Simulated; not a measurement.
# P2Zn2K2Cd, a composed functional: a self-consistent calculation at fixed positions

Program: an electronic-structure code (development build), plane waves with its own PAW datasets. The cell is a crystal's, with a point defect. It was generated, and needn't be a real material.

## Input

Lengths are in Å, energies in eV and positions fractional. Keys for the starting density, mixing and convergence are left out.

```yaml
crystal:
  lattice:
    - [2.140838, 3.795018, 0.009791]
    - [-2.212504, 3.836395, -0.005806]
    - [0.038668, 0.005705, 10.811643]
  atoms:
    - { symbol: P, position: [0.348462, 0.334655, 0.245374] }
    - { symbol: P, position: [0.649166, 0.68322, 0.760379] }
    - { symbol: Zn, position: [0.302783, 0.340671, 0.747169] }
    - { symbol: Zn, position: [0.632224, 0.661351, 0.246149] }
    - { symbol: K, position: [0.987155, 0.034827, 0.995489] }
    - { symbol: K, position: [0.982987, 0.990429, 0.479765] }
    - { symbol: Cd, position: [0.003306, 0.875306, 0.74961] }
kpoints:
  mp_grid: { grid: [5, 5, 2], shift: [0.0, 0.5, 0.0] }
magnetization:
  spin_polarized: false
scf:
  occupations: { method: fermi_dirac }
  lower_state_search: "off"
hamiltonian:
  pseudopotentials: { kind: paw }
  xc: { exchange: rpw86, correlation: pbe }
total_charge: 1
basis:
  ecutwfc: 420
```

## Result

- Free energy: -19650.6310 eV per cell, -2807.2330 eV per atom (its zero depends on the PAW datasets)
- Energy extrapolated to zero smearing: -19650.5886 eV per cell
- Valence electrons: 71
- k-points at the start of the run: 26
- Spin: not polarised

Electrons near each atom are the smooth valence density's integral over a sphere (radii in Å: P 1.39, Zn 1.40, K 1.40, Cd 1.40). The spheres may overlap, only waves up to 11 Å⁻¹ are summed, and the values aren't ionic charges.

| Atom | Electrons |
|---|---|
| P 1 | 4.24 |
| P 2 | 4.89 |
| Zn 3 | 11.90 |
| Zn 4 | 11.11 |
| K 5 | 7.85 |
| K 6 | 7.82 |
| Cd 7 | 19.51 |

Long-wave Fourier components of the smooth valence density, as its integral over the cell times exp(-iG·r), in electrons:

| h k l | d, Å | Re | Im |
|---|---|---|---|
| 0 0 1 | 10.811 | 0.54 | 18.3 |
| 0 0 2 | 5.406 | -31.8 | 1.52 |
| 1 1 0 | 3.815 | 12.2 | 9.29 |
| 0 1 0 | 3.812 | 10.2 | 10.0 |
| 1 0 0 | 3.750 | 14.6 | -1.16 |
| 0 0 3 | 3.604 | -0.35 | -16.7 |
| 0 1 -1 | 3.602 | -0.82 | -11.4 |
| 1 1 1 | 3.599 | -21.7 | 4.58 |
| 1 1 -1 | 3.596 | 21.6 | -8.98 |
| 0 1 1 | 3.589 | 0.36 | 8.91 |
| 1 0 1 | 3.551 | 11.5 | 17.6 |
| 1 0 -1 | 3.536 | -11.9 | -17.1 |
| 0 1 -2 | 3.124 | 11.5 | -12.6 |
| 1 1 2 | 3.119 | 9.60 | -6.20 |

This state isn't known to be the ground state.
